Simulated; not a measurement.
# SeRuF3O, HSE06: a self-consistent calculation at fixed positions

Program: an electronic-structure code (development build), plane waves with its own PAW datasets. The cell is a crystal's, with a point defect. It was generated, and needn't be a real material.

## Input

Lengths are in Å, energies in eV and positions fractional. Keys for the starting density, mixing and convergence are left out.

```yaml
crystal:
  lattice:
    - [3.900733, -0.008739, -0.010759]
    - [-0.008739, 3.958333, 0.009057]
    - [-0.010759, 0.009057, 3.977716]
  atoms:
    - { symbol: Se, position: [0.509719, 0.490831, 0.490798] }
    - { symbol: Ru, position: [0.997674, 0.003659, 0.998602], spin: 2.0 }
    - { symbol: F, position: [0.505045, 0.009475, 0.989201] }
    - { symbol: F, position: [0.995165, 0.495741, 0.999161] }
    - { symbol: F, position: [0.006105, 0.999947, 0.503841] }
    - { symbol: O, position: [0.451479, 0.629118, 0.027957] }
kpoints:
  mp_grid: { grid: [5, 5, 5], shift: [0, 0, 0] }
magnetization:
  spin_polarized: true
scf:
  occupations: { method: fermi_dirac }
hamiltonian:
  pseudopotentials: { kind: paw }
  xc: hse06
basis:
  ecutwfc: 420
```

## Result

- Free energy: -14328.7858 eV per cell, -2388.1310 eV per atom (its zero depends on the PAW datasets)
- Energy extrapolated to zero smearing: -14328.7740 eV per cell
- Valence electrons: 59
- k-points at the start of the run: 63
- Spin: collinear
- Total spin moment of the cell: about 3.0 μB

Electrons near each atom are the smooth valence density's integral over a sphere (radii in Å: Se 1.40, Ru 1.40, F 0.96, O 0.95). The spheres may overlap, only waves up to 11 Å⁻¹ are summed, and the values aren't ionic charges. The spin moments are the program's own, from other spheres that don't overlap.

| Atom | Electrons | Spin moment, μB |
|---|---|---|
| Se 1 | 14.94 | 0.33 |
| Ru 2 | 15.60 | 0.46 |
| F 3 | 6.96 | 0.26 |
| F 4 | 6.87 | 0.11 |
| F 5 | 6.82 | 0.05 |
| O 6 | 5.71 | 0.75 |

Long-wave Fourier components of the smooth valence density, as its integral over the cell times exp(-iG·r), in electrons:

| h k l | d, Å | Re | Im |
|---|---|---|---|
| 0 0 1 | 3.978 | 9.77 | -0.90 |
| 0 1 0 | 3.958 | 1.68 | 2.08 |
| 1 0 0 | 3.901 | 0.54 | -0.40 |
| 0 1 1 | 2.812 | 11.5 | 4.48 |
| 0 1 -1 | 2.799 | 10.6 | 1.25 |
| 1 0 -1 | 2.793 | 10.4 | -2.36 |
| 1 -1 0 | 2.784 | 15.8 | 2.41 |
| 1 0 1 | 2.777 | 9.90 | -0.04 |
| 1 1 0 | 2.772 | 17.4 | -2.11 |
| 1 -1 -1 | 2.289 | -14.3 | 5.33 |
| 1 1 -1 | 2.275 | -11.8 | -0.14 |
| 1 1 1 | 2.274 | -12.3 | -2.51 |
| 1 -1 1 | 2.274 | -13.3 | 3.47 |
| 0 0 2 | 1.989 | 28.1 | 0.34 |

This state isn't known to be the ground state.
